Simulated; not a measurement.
# N2C4H4, r2SCAN: a self-consistent calculation at fixed positions

Program: an electronic-structure code (development build), plane waves with its own PAW datasets. The system is an isolated atom, molecule or cluster in a periodic box.

## Input

Lengths are in Å, energies in eV and positions fractional. Keys for the starting density, mixing and convergence are left out.

```yaml
crystal:
  lattice:
    - [13.225496, 0.0, 0.0]
    - [0.0, 12.50957, 0.0]
    - [0.0, 0.0, 13.324267]
  atoms:
    - { symbol: "N", position: [0.595845468, 0.408497547, 0.452250219] }
    - { symbol: C, position: [0.499814822, 0.425645907, 0.42209372] }
    - { symbol: C, position: [0.43969302, 0.505786223, 0.476136184] }
    - { symbol: C, position: [0.486375369, 0.561187768, 0.552675109] }
    - { symbol: C, position: [0.58761878, 0.53773407, 0.575505929] }
    - { symbol: "N", position: [0.636882463, 0.462850334, 0.526208808] }
    - { symbol: H, position: [0.465259674, 0.383898863, 0.360425805] }
    - { symbol: H, position: [0.363117537, 0.517673255, 0.453258033] }
    - { symbol: H, position: [0.446467834, 0.616101137, 0.593888655] }
    - { symbol: H, position: [0.623595358, 0.579409798, 0.639574195] }
kpoints:
  mp_grid: { grid: [1, 1, 1], shift: [0.0, 0.0, 0.0] }
magnetization:
  spin_polarized: false
scf:
  occupations: { method: fermi_dirac, width: 0.0164 }
  lower_state_search: "off"
hamiltonian:
  pseudopotentials: { kind: paw }
  xc: r2scan
basis:
  ecutwfc: 500
```

## Result

- Free energy: -1837.9207 eV per cell, -183.7921 eV per atom (its zero depends on the PAW datasets)
- Energy extrapolated to zero smearing: -1837.9207 eV per cell
- Valence electrons: 30
- k-points at the start of the run: 1
- Spin: not polarised

Electrons near each atom are the smooth valence density's integral over a sphere (radii in Å: N 1.02, C 1.06, H 0.66). The spheres may overlap, only waves up to 11 Å⁻¹ are summed, and the values aren't ionic charges.

| Atom | Electrons |
|---|---|
| N 1 | 5.52 |
| C 2 | 4.69 |
| C 3 | 4.62 |
| C 4 | 4.77 |
| C 5 | 4.86 |
| N 6 | 5.58 |
| H 7 | 0.89 |
| H 8 | 0.90 |
| H 9 | 0.96 |
| H 10 | 0.85 |

Long-wave Fourier components of the smooth valence density, as its integral over the cell times exp(-iG·r), in electrons:

| h k l | d, Å | Re | Im |
|---|---|---|---|
| 0 0 1 | 13.324 | -27.0 | 0.20 |
| 1 0 0 | 13.226 | -25.0 | 6.40 |
| 0 1 0 | 12.510 | -26.8 | -2.63 |
| 1 0 1 | 9.387 | 21.0 | -5.64 |
| 1 0 -1 | 9.387 | 23.8 | -5.97 |
| 0 1 1 | 9.120 | 20.8 | 2.00 |
| 0 1 -1 | 9.120 | 27.4 | 2.89 |
| 1 1 0 | 9.088 | 24.2 | -3.70 |
| 1 -1 0 | 9.088 | 20.2 | -7.63 |
| 1 1 1 | 7.508 | -17.6 | 2.89 |
| 1 1 -1 | 7.508 | -26.4 | 3.81 |
| 1 -1 1 | 7.508 | -19.5 | 7.51 |
| 1 -1 -1 | 7.508 | -16.4 | 6.29 |
| 0 0 2 | 6.662 | 19.3 | -0.27 |

This state isn't known to be the ground state.
